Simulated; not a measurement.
# IrZr, a composed functional: a self-consistent calculation at fixed positions

Program: an electronic-structure code (development build), plane waves with its own PAW datasets. The cell is a known structure type with other elements put in, then strained and with its atoms displaced. It was generated, and needn't be a real material.

## Input

Lengths are in Å, energies in eV and positions fractional. Keys for the starting density, mixing and convergence are left out.

```yaml
crystal:
  lattice:
    - [3.258564, 0.010255, -0.013256]
    - [0.010255, 3.267509, 0.006193]
    - [-0.013256, 0.006193, 3.285358]
  atoms:
    - { symbol: Ir, position: [0.012587, 0.954096, 0.946677] }
    - { symbol: Zr, position: [0.482662, 0.521872, 0.53358] }
kpoints:
  mp_grid: { grid: [6, 6, 6], shift: [0.5, 0.5, 0.0] }
magnetization:
  spin_polarized: false
scf:
  occupations: { method: cold, width: 0.1055 }
  lower_state_search: "off"
hamiltonian:
  pseudopotentials: { kind: paw }
  xc: { exchange: r2scan, correlation: pbesol }
basis:
  ecutwfc: 500
```

## Result

- Free energy: -16165.0418 eV per cell, -8082.5209 eV per atom (its zero depends on the PAW datasets)
- Energy extrapolated to zero smearing: -16165.0405 eV per cell
- Valence electrons: 29
- k-points at the start of the run: 108
- Spin: not polarised

Electrons near each atom are the smooth valence density's integral over a sphere (radii in Å: Ir 1.40, Zr 1.40). The spheres may overlap, only waves up to 11 Å⁻¹ are summed, and the values aren't ionic charges.

| Atom | Electrons |
|---|---|
| Ir 1 | 16.25 |
| Zr 2 | 10.30 |

Long-wave Fourier components of the smooth valence density, as its integral over the cell times exp(-iG·r), in electrons:

| h k l | d, Å | Re | Im |
|---|---|---|---|
| 0 0 1 | 3.285 | 3.88 | 5.04 |
| 0 1 0 | 3.267 | 3.97 | 4.06 |
| 1 0 0 | 3.258 | 4.38 | -1.59 |
| 1 0 -1 | 2.323 | 10.6 | -1.66 |
| 0 1 1 | 2.321 | 9.75 | 2.87 |
| 1 1 0 | 2.315 | 11.2 | 1.40 |
| 0 1 -1 | 2.312 | 11.3 | -0.04 |
| 1 0 1 | 2.304 | 11.0 | 1.42 |
| 1 -1 0 | 2.300 | 10.6 | -1.62 |
| 1 1 -1 | 1.895 | 2.21 | -1.14 |
| 1 -1 -1 | 1.892 | 1.28 | -4.47 |
| 1 1 1 | 1.889 | 1.54 | 3.25 |
| 1 -1 1 | 1.877 | 2.16 | -0.25 |
| 0 0 2 | 1.643 | 4.60 | 1.52 |

This state isn't known to be the ground state.
